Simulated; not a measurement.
# Te3KCa, a composed functional: a self-consistent calculation at fixed positions

Program: an electronic-structure code (development build), plane waves with its own PAW datasets. The cell is a known structure type with other elements put in, at an estimated volume. It was generated, and needn't be a real material.

## Input

Lengths are in Å, energies in eV and positions fractional. Keys for the starting density, mixing and convergence are left out.

```yaml
crystal:
  lattice:
    - [5.267851, 0.0, 0.0]
    - [0.0, 5.267851, 0.0]
    - [0.0, 0.0, 5.267851]
  atoms:
    - { symbol: Te, position: [0.0, 0.5, 0.5] }
    - { symbol: Te, position: [0.5, 0.0, 0.5] }
    - { symbol: Te, position: [0.5, 0.5, 0.0] }
    - { symbol: K, position: [0.0, 0.0, 0.0] }
    - { symbol: Ca, position: [0.5, 0.5, 0.5] }
kpoints:
  mp_grid: { grid: [2, 2, 2], shift: [0, 0, 0] }
magnetization:
  spin_polarized: false
scf:
  occupations: { method: fermi_dirac, width: 0.0739 }
hamiltonian:
  pseudopotentials: { kind: paw }
  xc:
    exchange: pbe
    correlation: pbe
    exx: { coeff: 0.401, omega: 0.139 }
basis:
  ecutwfc: 420
```

## Result

The hybrid ran on the mesh above. Its free energy and density were then corrected to a 4×4×4 mesh, by adding the change that a PBE run showed between the two meshes.

- Free energy: -24319.0338 eV per cell, -4863.8068 eV per atom (its zero depends on the PAW datasets)
- Valence electrons: 67
- k-points at the start of the run: 4
- Spin: not polarised

Electrons near each atom are the smooth valence density's integral over a sphere (radii in Å: Te 1.40, K 1.40, Ca 1.40). The spheres may overlap, only waves up to 11 Å⁻¹ are summed, and the values aren't ionic charges.

| Atom | Electrons |
|---|---|
| Te 1 | 14.15 |
| Te 2 | 14.15 |
| Te 3 | 14.15 |
| K 4 | 7.82 |
| Ca 5 | 9.22 |

Long-wave Fourier components of the smooth valence density, as its integral over the cell times exp(-iG·r), in electrons:

| h k l | d, Å | Re | Im |
|---|---|---|---|
| 0 0 1 | 5.268 | -14.1 | 0.00 |
| 0 1 0 | 5.268 | -14.1 | 0.00 |
| 1 0 0 | 5.268 | -14.1 | 0.00 |
| 0 1 1 | 3.725 | 1.54 | 0.00 |
| 0 1 -1 | 3.725 | 1.54 | 0.00 |
| 1 0 1 | 3.725 | 1.54 | 0.00 |
| 1 0 -1 | 3.725 | 1.54 | 0.00 |
| 1 1 0 | 3.725 | 1.54 | 0.00 |
| 1 -1 0 | 3.725 | 1.54 | 0.00 |
| 1 1 1 | 3.041 | 27.8 | 0.00 |
| 1 1 -1 | 3.041 | 27.8 | 0.00 |
| 1 -1 1 | 3.041 | 27.8 | 0.00 |
| 1 -1 -1 | 3.041 | 27.8 | 0.00 |
| 0 0 2 | 2.634 | 34.2 | 0.00 |

This state isn't known to be the ground state.
